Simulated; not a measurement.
# Cu3VSe4, PBE: a self-consistent calculation at fixed positions

Program: an electronic-structure code (development build), plane waves with its own PAW datasets. The cell matches entry 8101225 of the Crystallography Open Database, at 1.037 times its volume per atom.

## Input

Lengths are in Å, energies in eV and positions fractional. Keys for the starting density, mixing and convergence are left out.

```yaml
crystal:
  lattice:
    - [5.63188, 0.0, 0.0]
    - [0.0, 5.63188, 0.0]
    - [0.0, 0.0, 5.63188]
  atoms:
    - { symbol: Cu, position: [0.0, 0.5, 0.5] }
    - { symbol: Cu, position: [0.5, 0.0, 0.5] }
    - { symbol: Cu, position: [0.5, 0.5, 0.0] }
    - { symbol: V, position: [0.5, 0.5, 0.5] }
    - { symbol: Se, position: [0.2554, 0.2554, 0.2554] }
    - { symbol: Se, position: [0.2554, 0.7446, 0.7446] }
    - { symbol: Se, position: [0.7446, 0.7446, 0.2554] }
    - { symbol: Se, position: [0.7446, 0.2554, 0.7446] }
kpoints:
  mp_grid: { grid: [3, 3, 3], shift: [0.5, 0.5, 0.5] }
magnetization:
  spin_polarized: false
scf:
  occupations: { method: fermi_dirac }
  lower_state_search: "off"
hamiltonian:
  pseudopotentials: { kind: paw }
  xc: pbe
total_charge: 2
basis:
  ecutwfc: 420
```

## Result

- Free energy: -44683.5040 eV per cell, -5585.4380 eV per atom (its zero depends on the PAW datasets)
- Energy extrapolated to zero smearing: -44683.3818 eV per cell
- Valence electrons: 132
- k-points at the start of the run: 4
- Spin: not polarised

Electrons near each atom are the smooth valence density's integral over a sphere (radii in Å: Cu 1.40, V 1.40, Se 1.40). The spheres may overlap, only waves up to 11 Å⁻¹ are summed, and the values aren't ionic charges.

| Atom | Electrons |
|---|---|
| Cu 1 | 18.46 |
| Cu 2 | 18.46 |
| Cu 3 | 18.46 |
| V 4 | 12.30 |
| Se 5 | 14.92 |
| Se 6 | 14.92 |
| Se 7 | 14.92 |
| Se 8 | 14.92 |

Long-wave Fourier components of the smooth valence density, as its integral over the cell times exp(-iG·r), in electrons:

| h k l | d, Å | Re | Im |
|---|---|---|---|
| 0 0 1 | 5.632 | -30.4 | 0.00 |
| 0 1 0 | 5.632 | -30.4 | 0.00 |
| 1 0 0 | 5.632 | -30.4 | 0.00 |
| 0 1 1 | 3.982 | -6.18 | 0.00 |
| 0 1 -1 | 3.982 | -6.18 | 0.00 |
| 1 0 1 | 3.982 | -6.18 | 0.00 |
| 1 0 -1 | 3.982 | -6.18 | 0.00 |
| 1 1 0 | 3.982 | -6.18 | 0.00 |
| 1 -1 0 | 3.982 | -6.18 | 0.00 |
| 1 1 1 | 3.252 | 36.2 | 45.3 |
| 1 1 -1 | 3.252 | 36.2 | -45.3 |
| 1 -1 1 | 3.252 | 36.2 | -45.3 |
| 1 -1 -1 | 3.252 | 36.2 | 45.3 |
| 0 0 2 | 2.816 | 8.68 | 0.00 |

This state isn't known to be the ground state.
